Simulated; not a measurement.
# PrNi2Si2, PBE: a self-consistent calculation at fixed positions

Program: an electronic-structure code (development build), plane waves with its own PAW datasets. The cell matches entry 1537830 of the Crystallography Open Database, at 1.026 times its volume per atom.

## Input

Lengths are in Å, energies in eV and positions fractional. Keys for the starting density, mixing and convergence are left out.

```yaml
crystal:
  lattice:
    - [-2.03912309, 2.03912309, 4.8514284]
    - [2.03912309, -2.03912309, 4.8514284]
    - [2.03912309, 2.03912309, -4.8514284]
  atoms:
    - { symbol: Pr, position: [0.0, 0.0, 0.0] }
    - { symbol: Ni, position: [0.75, 0.25, 0.5] }
    - { symbol: Ni, position: [0.25, 0.75, 0.5] }
    - { symbol: Si, position: [0.371, 0.371, 0.0] }
    - { symbol: Si, position: [0.629, 0.629, 0.0] }
kpoints:
  mp_grid: { grid: [5, 5, 6], shift: [0.5, 0.5, 0.0] }
magnetization:
  spin_polarized: true
scf:
  occupations: { method: gaussian, width: 0.1429 }
hamiltonian:
  pseudopotentials: { kind: paw }
  xc: pbe
basis:
  ecutwfc: 420
```

## Result

- Free energy: -19889.5522 eV per cell, -3977.9104 eV per atom (its zero depends on the PAW datasets)
- Energy extrapolated to zero smearing: -19889.5142 eV per cell
- Valence electrons: 57
- k-points at the start of the run: 48
- Spin: collinear
- Total spin moment of the cell: about 2.0 μB

Electrons near each atom are the smooth valence density's integral over a sphere (radii in Å: Pr 1.40, Ni 1.38, Si 1.40). The spheres may overlap, only waves up to 11 Å⁻¹ are summed, and the values aren't ionic charges. The spin moments are the program's own, from other spheres that don't overlap.

| Atom | Electrons | Spin moment, μB |
|---|---|---|
| Pr 1 | 10.46 | 1.96 |
| Ni 2 | 17.85 | -0.02 |
| Ni 3 | 17.85 | -0.02 |
| Si 4 | 3.58 | -0.01 |
| Si 5 | 3.58 | -0.01 |

Long-wave Fourier components of the smooth valence density, as its integral over the cell times exp(-iG·r), in electrons:

| h k l | d, Å | Re | Im |
|---|---|---|---|
| 1 1 -1 | 4.851 | -23.2 | 0.00 |
| 0 1 0 | 3.760 | 4.88 | 0.00 |
| 0 1 -1 | 3.760 | 4.88 | 0.00 |
| 1 0 0 | 3.760 | 4.88 | 0.00 |
| 1 0 -1 | 3.760 | 4.88 | 0.00 |
| 0 0 1 | 2.884 | -19.6 | 0.00 |
| 1 -1 0 | 2.884 | -19.6 | 0.00 |
| 1 2 -2 | 2.534 | 5.10 | 0.00 |
| 1 2 -1 | 2.534 | 5.09 | 0.00 |
| 2 1 -2 | 2.534 | 5.10 | 0.00 |
| 2 1 -1 | 2.534 | 5.09 | 0.00 |
| 0 2 -1 | 2.479 | 28.4 | 0.00 |
| 1 1 0 | 2.479 | 28.5 | 0.00 |
| 1 1 -2 | 2.479 | 28.5 | 0.00 |

This state isn't known to be the ground state. An open f shell has many self-consistent states, and a run often ends in a higher one.
